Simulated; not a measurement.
# O9SrAl2, PBE: a self-consistent calculation at fixed positions

Program: an electronic-structure code (development build), plane waves with its own PAW datasets. The cell is a known structure type with other elements put in, then strained and with its atoms displaced. It was generated, and needn't be a real material.

## Input

Lengths are in Å, energies in eV and positions fractional. Keys for the starting density, mixing and convergence are left out.

```yaml
crystal:
  lattice:
    - [2.581731, 4.424677, 0.038543]
    - [-2.420988, 4.331872, -0.054022]
    - [0.097022, -2.933386, 7.862618]
  atoms:
    - { symbol: O, position: [0.488634, 0.493356, 0.493312] }
    - { symbol: O, position: [0.319172, 0.970885, 0.798254] }
    - { symbol: O, position: [0.516482, 0.326562, 0.782018] }
    - { symbol: O, position: [0.969704, 0.502992, 0.795469] }
    - { symbol: O, position: [0.480283, 0.043215, 0.201245] }
    - { symbol: O, position: [0.014993, 0.681138, 0.190057] }
    - { symbol: O, position: [0.688541, 0.481282, 0.197581] }
    - { symbol: Sr, position: [0.986048, 0.997089, 0.999009] }
    - { symbol: Al, position: [0.584737, 0.56687, 0.709692] }
    - { symbol: Al, position: [0.431306, 0.45639, 0.291422] }
    - { symbol: O, position: [0.727369, 0.739877, 0.21112] }
    - { symbol: O, position: [0.268686, 0.247885, 0.798186] }
kpoints:
  mp_grid: { grid: [4, 4, 3], shift: [0.0, 0.5, 0.5] }
magnetization:
  spin_polarized: false
scf:
  occupations: { method: gaussian, width: 0.0419 }
  lower_state_search: "off"
hamiltonian:
  pseudopotentials: { kind: paw }
  xc: pbe
basis:
  ecutwfc: 420
```

## Result

- Free energy: -9711.6582 eV per cell, -809.3048 eV per atom (its zero depends on the PAW datasets)
- Energy extrapolated to zero smearing: -9711.6522 eV per cell
- Valence electrons: 70
- k-points at the start of the run: 24
- Spin: not polarised

Electrons near each atom are the smooth valence density's integral over a sphere (radii in Å: O 0.95, Sr 1.40, Al 1.40). The spheres may overlap, only waves up to 11 Å⁻¹ are summed, and the values aren't ionic charges.

| Atom | Electrons |
|---|---|
| O 1 | 5.90 |
| O 2 | 6.11 |
| O 3 | 5.75 |
| O 4 | 5.86 |
| O 5 | 5.83 |
| O 6 | 5.82 |
| O 7 | 5.93 |
| Sr 8 | 8.04 |
| Al 9 | 4.42 |
| Al 10 | 4.26 |
| O 11 | 6.13 |
| O 12 | 6.19 |

Long-wave Fourier components of the smooth valence density, as its integral over the cell times exp(-iG·r), in electrons:

| h k l | d, Å | Re | Im |
|---|---|---|---|
| 0 0 1 | 7.853 | 14.7 | 0.19 |
| 1 0 0 | 4.360 | -6.61 | 0.77 |
| 1 1 -1 | 4.306 | -7.12 | -0.82 |
| 0 1 0 | 4.178 | -6.27 | -0.97 |
| 1 1 0 | 4.096 | -4.23 | 0.37 |
| 1 0 -1 | 4.089 | -3.36 | 0.74 |
| 0 1 -1 | 4.061 | -3.81 | 0.31 |
| 0 0 2 | 3.927 | -23.1 | -0.76 |
| 1 0 1 | 3.584 | 24.1 | 0.71 |
| 1 1 -2 | 3.521 | 21.6 | 1.56 |
| 0 1 1 | 3.403 | 22.7 | 0.58 |
| 0 1 -2 | 3.221 | -2.58 | 0.52 |
| 1 1 1 | 3.199 | -2.96 | 0.20 |
| 1 0 -2 | 3.171 | -2.47 | -0.26 |

This state isn't known to be the ground state.
